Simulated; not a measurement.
# Cs2FeF6Na, r2SCAN: a self-consistent calculation at fixed positions

Program: an electronic-structure code (development build), plane waves with its own PAW datasets. The cell is strained, with displaced atoms. It was generated, and needn't be a real material.

## Input

Lengths are in Å, energies in eV and positions fractional. Keys for the starting density, mixing and convergence are left out.

```yaml
crystal:
  lattice:
    - [0.004953, 4.285249, 4.328608]
    - [4.284411, -0.018133, 4.351693]
    - [4.269602, 4.293525, -0.003324]
  atoms:
    - { symbol: Cs, position: [0.275319, 0.237565, 0.27997] }
    - { symbol: Cs, position: [0.743654, 0.725638, 0.728571] }
    - { symbol: Fe, position: [0.016493, 0.024415, 0.948426] }
    - { symbol: F, position: [0.803935, 0.188665, 0.187628] }
    - { symbol: F, position: [0.220948, 0.761117, 0.246116] }
    - { symbol: F, position: [0.235749, 0.764505, 0.778886] }
    - { symbol: F, position: [0.777427, 0.241955, 0.800427] }
    - { symbol: F, position: [0.1742, 0.261505, 0.800342] }
    - { symbol: F, position: [0.777766, 0.780604, 0.209864] }
    - { symbol: Na, position: [0.475471, 0.50662, 0.516119] }
kpoints:
  mp_grid: { grid: [4, 4, 4], shift: [0.0, 0.0, 0.5] }
magnetization:
  spin_polarized: false
scf:
  occupations: { method: fermi_dirac, width: 0.0113 }
  lower_state_search: "off"
hamiltonian:
  pseudopotentials: { kind: paw }
  xc: r2scan
basis:
  ecutwfc: 500
```

## Result

- Free energy: -22212.5637 eV per cell, -2221.2564 eV per atom (its zero depends on the PAW datasets)
- Energy extrapolated to zero smearing: -22212.5554 eV per cell
- Valence electrons: 85
- k-points at the start of the run: 32
- Spin: not polarised

Electrons near each atom are the smooth valence density's integral over a sphere (radii in Å: Cs 1.40, Fe 1.40, F 0.96, Na 1.40). The spheres may overlap, only waves up to 11 Å⁻¹ are summed, and the values aren't ionic charges.

| Atom | Electrons |
|---|---|
| Cs 1 | 6.72 |
| Cs 2 | 6.74 |
| Fe 3 | 17.56 |
| F 4 | 6.79 |
| F 5 | 6.71 |
| F 6 | 6.76 |
| F 7 | 6.83 |
| F 8 | 6.80 |
| F 9 | 6.71 |
| Na 10 | 8.30 |

Long-wave Fourier components of the smooth valence density, as the integral over the cell of the density times exp(-iG·r), in electrons:

| h k l | d, Å | Re | Im |
|---|---|---|---|
| 0 1 0 | 4.992 | 9.95 | -1.24 |
| 0 0 1 | 4.969 | 12.9 | 4.95 |
| 1 1 1 | 4.964 | 18.2 | 0.83 |
| 1 0 0 | 4.957 | 13.9 | -2.27 |
| 1 1 0 | 4.342 | 23.4 | -3.05 |
| 1 0 1 | 4.298 | 23.7 | 7.04 |
| 0 1 1 | 4.274 | 24.3 | -6.41 |
| 0 1 -1 | 3.064 | 12.7 | -3.94 |
| 1 2 1 | 3.053 | 14.4 | -3.09 |
| 2 1 1 | 3.045 | 14.7 | 0.62 |
| 1 0 -1 | 3.039 | 15.4 | -0.91 |
| 1 -1 0 | 3.034 | 13.7 | 6.38 |
| 1 1 2 | 3.027 | 14.9 | 4.02 |
| 1 2 0 | 2.620 | 1.61 | -3.52 |

This state isn't known to be the ground state. Spin polarisation was switched off, and a magnetic state may lie much lower.
